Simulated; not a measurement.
# MoS2Li, r2SCAN50: a self-consistent calculation at fixed positions

Program: an electronic-structure code (development build), plane waves with its own PAW datasets. The cell is a known structure type with other elements put in, at an estimated volume. It was generated, and needn't be a real material.

## Input

Lengths are in Å, energies in eV and positions fractional. Keys for the starting density, mixing and convergence are left out.

```yaml
crystal:
  lattice:
    - [1.768144, 3.062512, 0.0]
    - [-1.768144, 3.062512, 0.0]
    - [0.0, 0.0, 6.159855]
  atoms:
    - { symbol: Mo, position: [0.0, 0.0, 0.0], spin: 2.0 }
    - { symbol: S, position: [0.3333, 0.3334, 0.2247] }
    - { symbol: S, position: [0.6667, 0.6666, 0.7753] }
    - { symbol: Li, position: [0.0, 0.0, 0.5] }
kpoints:
  mp_grid: { grid: [6, 6, 3], shift: [0, 0, 0] }
magnetization:
  spin_polarized: true
scf:
  occupations: { method: fermi_dirac }
hamiltonian:
  pseudopotentials: { kind: paw }
  xc: r2scan50
basis:
  ecutwfc: 500
```

## Result

- Free energy: -6986.1963 eV per cell, -1746.5491 eV per atom (its zero depends on the PAW datasets)
- Energy extrapolated to zero smearing: -6986.1963 eV per cell
- Valence electrons: 29
- k-points at the start of the run: 34
- Spin: collinear
- Total spin moment of the cell: about 3.0 μB

Electrons near each atom are the smooth valence density's integral over a sphere (radii in Å: Mo 1.40, S 1.32, Li 1.40). The spheres may overlap, only waves up to 11 Å⁻¹ are summed, and the values aren't ionic charges. The spin moments are the program's own, from other spheres that don't overlap.

| Atom | Electrons | Spin moment, μB |
|---|---|---|
| Mo 1 | 12.63 | 2.12 |
| S 2 | 5.60 | 0.05 |
| S 3 | 5.60 | 0.05 |
| Li 4 | 2.65 | 0.01 |

Long-wave Fourier components of the smooth valence density, as the integral over the cell of the density times exp(-iG·r), in electrons:

| h k l | d, Å | Re | Im |
|---|---|---|---|
| 0 0 1 | 6.160 | 10.9 | 0.00 |
| 0 0 2 | 3.080 | 4.42 | 0.00 |
| 0 1 0 | 3.062 | 6.90 | 0.00 |
| 1 0 0 | 3.062 | 6.90 | 0.00 |
| 1 1 0 | 3.062 | 6.90 | 0.00 |
| 0 1 1 | 2.742 | 1.01 | 0.00 |
| 0 1 -1 | 2.742 | 8.70 | 0.00 |
| 1 0 1 | 2.742 | 1.01 | 0.00 |
| 1 0 -1 | 2.742 | 8.70 | 0.00 |
| 1 1 1 | 2.742 | 8.70 | 0.00 |
| 1 1 -1 | 2.742 | 1.01 | 0.00 |
| 0 1 2 | 2.172 | 7.01 | 0.00 |
| 0 1 -2 | 2.172 | 8.29 | 0.00 |
| 1 0 2 | 2.172 | 7.01 | 0.00 |

This state isn't known to be the ground state.
